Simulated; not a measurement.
# Hg2I4, RPBE: a self-consistent calculation at fixed positions

Program: an electronic-structure code (development build), plane waves with its own PAW datasets. The cell matches entry 9014330 of the Crystallography Open Database, at 1.011 times its volume per atom.

## Input

Lengths are in Å, energies in eV and positions fractional. Keys for the starting density, mixing and convergence are left out.

```yaml
crystal:
  lattice:
    - [4.381284, 0.0, 0.0]
    - [0.0, 4.381284, 0.0]
    - [0.0, 0.0, 12.435219]
  atoms:
    - { symbol: Hg, position: [0.25, 0.75, 0.25] }
    - { symbol: Hg, position: [0.75, 0.25, 0.75] }
    - { symbol: I, position: [0.25, 0.25, 0.3904] }
    - { symbol: I, position: [0.25, 0.25, 0.8904] }
    - { symbol: I, position: [0.75, 0.75, 0.6096] }
    - { symbol: I, position: [0.75, 0.75, 0.1096] }
kpoints:
  mp_grid: { grid: [4, 4, 2], shift: [0.0, 0.0, 0.0] }
magnetization:
  spin_polarized: false
scf:
  occupations: { method: cold, width: 0.0801 }
  lower_state_search: "off"
hamiltonian:
  pseudopotentials: { kind: paw }
  xc: rpbe
basis:
  ecutwfc: 420
```

## Result

- Free energy: -57745.9315 eV per cell, -9624.3219 eV per atom (its zero depends on the PAW datasets)
- Energy extrapolated to zero smearing: -57745.9315 eV per cell
- Valence electrons: 108
- k-points at the start of the run: 12
- Spin: not polarised

Electrons near each atom are the smooth valence density's integral over a sphere (radii in Å: Hg 1.40, I 1.40). The spheres may overlap, only waves up to 11 Å⁻¹ are summed, and the values aren't ionic charges.

| Atom | Electrons |
|---|---|
| Hg 1 | 18.57 |
| Hg 2 | 18.57 |
| I 3 | 15.10 |
| I 4 | 15.10 |
| I 5 | 15.10 |
| I 6 | 15.10 |

Long-wave Fourier components of the smooth valence density, as its integral over the cell times exp(-iG·r), in electrons:

| h k l | d, Å | Re | Im |
|---|---|---|---|
| 0 0 2 | 6.218 | -23.9 | 0.00 |
| 0 1 1 | 4.132 | 30.5 | 0.00 |
| 0 1 -1 | 4.132 | -30.5 | 0.00 |
| 1 0 1 | 4.132 | -30.5 | 0.00 |
| 1 0 -1 | 4.132 | 30.5 | 0.00 |
| 0 1 2 | 3.581 | 45.5 | 0.00 |
| 0 1 -2 | 3.581 | -45.5 | 0.00 |
| 1 0 2 | 3.581 | 45.5 | 0.00 |
| 1 0 -2 | 3.581 | -45.5 | 0.00 |
| 0 0 4 | 3.109 | -13.0 | 0.00 |
| 1 1 0 | 3.098 | -15.8 | 0.00 |
| 1 -1 0 | 3.098 | 15.8 | 0.00 |
| 0 1 3 | 3.011 | -25.2 | 0.00 |
| 0 1 -3 | 3.011 | 25.2 | 0.00 |

This state isn't known to be the ground state.
